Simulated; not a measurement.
# S8Tb4K2Cu2, PBE: a self-consistent calculation at fixed positions

Program: an electronic-structure code (development build), plane waves with its own PAW datasets. The cell matches entry 1533262 of the Crystallography Open Database, at 1.033 times its volume per atom.

## Input

Lengths are in Å, energies in eV and positions fractional. Keys for the starting density, mixing and convergence are left out.

```yaml
crystal:
  lattice:
    - [4.011205, 0.0, 0.0]
    - [2.005603, -6.785406, 0.0]
    - [0.0, 0.0, -13.859832]
  atoms:
    - { symbol: S, position: [0.43253, 0.13494, 0.75] }
    - { symbol: S, position: [0.56747, 0.86506, 0.25] }
    - { symbol: Tb, position: [0.36587, 0.26826, 0.93709] }
    - { symbol: Tb, position: [0.63413, 0.73174, 0.43709] }
    - { symbol: Tb, position: [0.63413, 0.73174, 0.06291] }
    - { symbol: Tb, position: [0.36587, 0.26826, 0.56291] }
    - { symbol: K, position: [0.1095, 0.781, 0.75] }
    - { symbol: K, position: [0.8905, 0.219, 0.25] }
    - { symbol: Cu, position: [0.83765, 0.3247, 0.75] }
    - { symbol: Cu, position: [0.16235, 0.6753, 0.25] }
    - { symbol: S, position: [0.26412, 0.47176, 0.38886] }
    - { symbol: S, position: [0.73588, 0.52824, 0.88886] }
    - { symbol: S, position: [0.73588, 0.52824, 0.61114] }
    - { symbol: S, position: [0.26412, 0.47176, 0.11114] }
    - { symbol: S, position: [0.0, 0.0, 0.0] }
    - { symbol: S, position: [0.0, 0.0, 0.5] }
kpoints:
  mp_grid: { grid: [5, 3, 2], shift: [0.0, 0.0, 0.5] }
magnetization:
  spin_polarized: false
scf:
  occupations: { method: fermi_dirac }
  lower_state_search: "off"
hamiltonian:
  pseudopotentials: { kind: paw }
  xc: pbe
basis:
  ecutwfc: 420
```

## Result

- Free energy: -63322.4394 eV per cell, -3957.6525 eV per atom (its zero depends on the PAW datasets)
- Energy extrapolated to zero smearing: -63320.8088 eV per cell
- Valence electrons: 180
- k-points at the start of the run: 8
- Spin: not polarised

Electrons near each atom are the smooth valence density's integral over a sphere (radii in Å: S 1.32, Tb 1.40, K 1.40, Cu 1.40). The spheres may overlap, only waves up to 11 Å⁻¹ are summed, and the values aren't ionic charges.

| Atom | Electrons |
|---|---|
| S 1 | 5.40 |
| S 2 | 5.40 |
| Tb 3 | 16.82 |
| Tb 4 | 16.82 |
| Tb 5 | 16.82 |
| Tb 6 | 16.82 |
| K 7 | 7.84 |
| K 8 | 7.84 |
| Cu 9 | 18.60 |
| Cu 10 | 18.60 |
| S 11 | 5.39 |
| S 12 | 5.39 |
| S 13 | 5.39 |
| S 14 | 5.39 |
| S 15 | 5.32 |
| S 16 | 5.32 |

Long-wave Fourier components of the smooth valence density, as its integral over the cell times exp(-iG·r), in electrons:

| h k l | d, Å | Re | Im |
|---|---|---|---|
| 0 0 2 | 6.930 | -0.27 | 0.00 |
| 0 1 0 | 6.785 | -24.0 | 0.00 |
| 0 1 1 | 6.094 | 46.9 | 0.00 |
| 0 1 -1 | 6.094 | -46.9 | 0.00 |
| 0 1 2 | 4.848 | 7.72 | 0.00 |
| 0 1 -2 | 4.848 | 7.72 | 0.00 |
| 1 0 0 | 3.847 | -10.7 | 0.00 |
| 1 1 0 | 3.847 | -10.7 | 0.00 |
| 0 1 3 | 3.819 | 25.7 | 0.00 |
| 0 1 -3 | 3.819 | -25.7 | 0.00 |
| 1 1 1 | 3.707 | 10.2 | 0.00 |
| 1 1 -1 | 3.707 | -10.2 | 0.00 |
| 1 0 1 | 3.707 | -10.2 | 0.00 |
| 1 0 -1 | 3.707 | 10.2 | 0.00 |

This state isn't known to be the ground state.
